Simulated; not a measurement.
# MgSbF6, PBE: a self-consistent calculation at fixed positions

Program: an electronic-structure code (development build), plane waves with its own PAW datasets. The cell is a known structure type with other elements put in, then strained and with its atoms displaced. It was generated, and needn't be a real material.

## Input

Lengths are in Å, energies in eV and positions fractional. Keys for the starting density, mixing and convergence are left out.

```yaml
crystal:
  lattice:
    - [2.543859, 4.404895, -0.017275]
    - [-2.644253, 4.462858, -0.023386]
    - [-2.605372, 1.486129, 4.574347]
  atoms:
    - { symbol: Mg, position: [0.003684, 0.034972, 0.004971] }
    - { symbol: Sb, position: [0.48756, 0.008996, 0.514606] }
    - { symbol: F, position: [0.237405, 0.878667, 0.769064] }
    - { symbol: F, position: [0.889567, 0.483162, 0.772736] }
    - { symbol: F, position: [0.616061, 0.112655, 0.777882] }
    - { symbol: F, position: [0.736428, 0.166291, 0.265371] }
    - { symbol: F, position: [0.083738, 0.529201, 0.201419] }
    - { symbol: F, position: [0.417894, 0.85832, 0.255708] }
kpoints:
  mp_grid: { grid: [4, 5, 4], shift: [0.5, 0.0, 0.0] }
magnetization:
  spin_polarized: false
scf:
  occupations: { method: fermi_dirac }
  lower_state_search: "off"
hamiltonian:
  pseudopotentials: { kind: paw }
  xc: pbe
basis:
  ecutwfc: 420
```

## Result

- Free energy: -13262.4138 eV per cell, -1657.8017 eV per atom (its zero depends on the PAW datasets)
- Energy extrapolated to zero smearing: -13262.3625 eV per cell
- Valence electrons: 67
- k-points at the start of the run: 40
- Spin: not polarised

Electrons near each atom are the smooth valence density's integral over a sphere (radii in Å: Mg 1.40, Sb 1.40, F 0.96). The spheres may overlap, only waves up to 11 Å⁻¹ are summed, and the values aren't ionic charges.

| Atom | Electrons |
|---|---|
| Mg 1 | 9.93 |
| Sb 2 | 13.36 |
| F 3 | 6.75 |
| F 4 | 6.76 |
| F 5 | 6.75 |
| F 6 | 6.72 |
| F 7 | 6.69 |
| F 8 | 6.73 |

Long-wave Fourier components of the smooth valence density, as its integral over the cell times exp(-iG·r), in electrons:

| h k l | d, Å | Re | Im |
|---|---|---|---|
| 0 0 1 | 4.584 | 0.88 | 0.87 |
| 0 1 1 | 4.287 | -3.86 | 1.87 |
| 1 1 0 | 4.230 | -4.24 | -3.11 |
| 1 0 0 | 4.217 | -2.65 | 0.91 |
| 0 1 0 | 3.789 | 21.4 | -2.10 |
| 1 0 -1 | 3.731 | 20.9 | -0.54 |
| 1 1 1 | 3.710 | 18.9 | -1.79 |
| 1 1 -1 | 2.729 | 9.75 | 0.38 |
| 0 1 2 | 2.728 | 11.9 | 0.45 |
| 1 0 1 | 2.713 | 14.8 | 0.02 |
| 1 -1 -1 | 2.594 | -0.69 | 1.19 |
| 1 2 1 | 2.593 | -2.36 | -3.80 |
| 2 1 0 | 2.543 | 1.31 | -0.84 |
| 0 1 -1 | 2.357 | -2.96 | -2.49 |

This state isn't known to be the ground state.
